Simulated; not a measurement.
# Rb2MoCl6Na, r2SCAN +U: a self-consistent calculation at fixed positions

Program: an electronic-structure code (development build), plane waves with its own PAW datasets. The cell is a known structure type with other elements put in, at an estimated volume. It was generated, and needn't be a real material.

## Input

Lengths are in Å, energies in eV and positions fractional. Keys for the starting density, mixing and convergence are left out.

```yaml
crystal:
  lattice:
    - [0.0, 5.223131, 5.223131]
    - [5.223131, 0.0, 5.223131]
    - [5.223131, 5.223131, 0.0]
  atoms:
    - { symbol: Rb, position: [0.75, 0.75, 0.75] }
    - { symbol: Rb, position: [0.25, 0.25, 0.25] }
    - { symbol: Mo, position: [0.5, 0.5, 0.5] }
    - { symbol: Cl, position: [0.26496, 0.73504, 0.73504] }
    - { symbol: Cl, position: [0.73504, 0.26496, 0.73504] }
    - { symbol: Cl, position: [0.73504, 0.26496, 0.26496] }
    - { symbol: Cl, position: [0.26496, 0.73504, 0.26496] }
    - { symbol: Cl, position: [0.73504, 0.73504, 0.26496] }
    - { symbol: Cl, position: [0.26496, 0.26496, 0.73504] }
    - { symbol: Na, position: [0.0, 0.0, 0.0] }
kpoints:
  mp_grid: { grid: [3, 3, 3], shift: [0.0, 0.0, 0.0] }
magnetization:
  spin_polarized: false
scf:
  occupations: { method: fermi_dirac }
  lower_state_search: "off"
hamiltonian:
  pseudopotentials: { kind: paw }
  xc: r2scan
  hubbard:
    projectors: all-electron-ortho-atomic
    sites: [{ species: Mo, l: d, u: 3.13, j: 0.96 }]
basis:
  ecutwfc: 500
```

## Result

- Free energy: -19527.6484 eV per cell, -1952.7648 eV per atom (its zero depends on the PAW datasets)
- Energy extrapolated to zero smearing: -19527.4650 eV per cell
- Valence electrons: 83
- k-points at the start of the run: 4
- Spin: not polarised

Electrons near each atom are the smooth valence density's integral over a sphere (radii in Å: Rb 1.40, Mo 1.40, Cl 1.28, Na 1.40). The spheres may overlap, only waves up to 11 Å⁻¹ are summed, and the values aren't ionic charges.

| Atom | Electrons |
|---|---|
| Rb 1 | 7.43 |
| Rb 2 | 7.43 |
| Mo 3 | 12.43 |
| Cl 4 | 6.26 |
| Cl 5 | 6.26 |
| Cl 6 | 6.26 |
| Cl 7 | 6.26 |
| Cl 8 | 6.26 |
| Cl 9 | 6.26 |
| Na 10 | 8.25 |

Eigenvalues of the Hubbard occupation matrices (for one spin):

- Mo 3 4d: 0.30 0.30 0.59 0.59 0.59

Long-wave Fourier components of the smooth valence density, as its integral over the cell times exp(-iG·r), in electrons:

| h k l | d, Å | Re | Im |
|---|---|---|---|
| 0 0 1 | 6.031 | -7.02 | 0.00 |
| 0 1 0 | 6.031 | -7.02 | 0.00 |
| 1 0 0 | 6.031 | -7.02 | 0.00 |
| 1 1 1 | 6.031 | -7.02 | 0.00 |
| 0 1 1 | 5.223 | 17.2 | 0.00 |
| 1 0 1 | 5.223 | 17.2 | 0.00 |
| 1 1 0 | 5.223 | 17.2 | 0.00 |
| 0 1 -1 | 3.693 | 17.9 | 0.00 |
| 1 0 -1 | 3.693 | 17.9 | 0.00 |
| 1 1 2 | 3.693 | 17.9 | 0.00 |
| 1 -1 0 | 3.693 | 17.9 | 0.00 |
| 1 2 1 | 3.693 | 17.9 | 0.00 |
| 2 1 1 | 3.693 | 17.9 | 0.00 |
| 0 1 2 | 3.150 | -0.53 | 0.00 |

A later search on this cell and these settings reached a state 18 meV per atom lower, so the state above isn't the ground state.
